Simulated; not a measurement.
# Cu2Br6Cs2, r2SCAN: a self-consistent calculation at fixed positions

Program: an electronic-structure code (development build), plane waves with its own PAW datasets. The cell is a known structure type with other elements put in, at an estimated volume. It was generated, and needn't be a real material.

## Input

Lengths are in Å, energies in eV and positions fractional. Keys for the starting density, mixing and convergence are left out.

```yaml
crystal:
  lattice:
    - [5.29251809, 0.0, 0.0]
    - [0.0, 5.29251809, 0.0]
    - [0.0, 0.0, 10.58503618]
  atoms:
    - { symbol: Cu, position: [0.0, 0.0, 0.0], spin: 1.0 }
    - { symbol: Cu, position: [0.0, 0.0, 0.5], spin: 1.0 }
    - { symbol: Br, position: [0.5, 0.0, 0.0] }
    - { symbol: Br, position: [0.5, 0.0, 0.5] }
    - { symbol: Br, position: [0.0, 0.5, 0.0] }
    - { symbol: Br, position: [0.0, 0.5, 0.5] }
    - { symbol: Br, position: [0.0, 0.0, 0.25] }
    - { symbol: Br, position: [0.0, 0.0, 0.75] }
    - { symbol: Cs, position: [0.5, 0.5, 0.25] }
    - { symbol: Cs, position: [0.5, 0.5, 0.75] }
kpoints:
  mp_grid: { grid: [4, 4, 2], shift: [0.0, 0.0, 0.0] }
magnetization:
  spin_polarized: true
scf:
  occupations: { method: fermi_dirac, width: 0.0718 }
hamiltonian:
  pseudopotentials: { kind: paw }
  xc: r2scan
basis:
  ecutwfc: 500
```

## Result

- Free energy: -41402.0683 eV per cell, -4140.2068 eV per atom (its zero depends on the PAW datasets)
- Energy extrapolated to zero smearing: -41402.0246 eV per cell
- Valence electrons: 98
- k-points at the start of the run: 12
- Spin: collinear
- Total spin moment of the cell: about 1.2 μB

Electrons near each atom are the smooth valence density's integral over a sphere (radii in Å: Cu 1.40, Br 1.40, Cs 1.40). The spheres may overlap, only waves up to 11 Å⁻¹ are summed, and the values aren't ionic charges. The spin moments are the program's own, from other spheres that don't overlap.

| Atom | Electrons | Spin moment, μB |
|---|---|---|
| Cu 1 | 18.06 | 0.29 |
| Cu 2 | 18.06 | 0.29 |
| Br 3 | 6.10 | 0.08 |
| Br 4 | 6.10 | 0.08 |
| Br 5 | 6.10 | 0.08 |
| Br 6 | 6.10 | 0.08 |
| Br 7 | 6.10 | 0.08 |
| Br 8 | 6.10 | 0.08 |
| Cs 9 | 6.64 | 0.00 |
| Cs 10 | 6.64 | 0.00 |

Long-wave Fourier components of the smooth valence density, as the integral over the cell of the density times exp(-iG·r), in electrons:

| h k l | d, Å | Re | Im |
|---|---|---|---|
| 0 0 2 | 5.293 | 32.6 | 0.00 |
| 0 1 0 | 5.293 | 32.6 | 0.00 |
| 1 0 0 | 5.293 | 32.6 | 0.00 |
| 0 1 2 | 3.742 | 31.9 | 0.00 |
| 0 1 -2 | 3.742 | 31.9 | 0.00 |
| 1 0 2 | 3.742 | 31.9 | 0.00 |
| 1 0 -2 | 3.742 | 31.9 | 0.00 |
| 1 1 0 | 3.742 | 31.9 | 0.00 |
| 1 -1 0 | 3.742 | 31.9 | 0.00 |
| 1 1 2 | 3.056 | 5.22 | 0.00 |
| 1 1 -2 | 3.056 | 5.22 | 0.00 |
| 1 -1 2 | 3.056 | 5.22 | 0.00 |
| 1 -1 -2 | 3.056 | 5.22 | 0.00 |
| 0 0 4 | 2.646 | 44.7 | 0.00 |

This state isn't known to be the ground state.
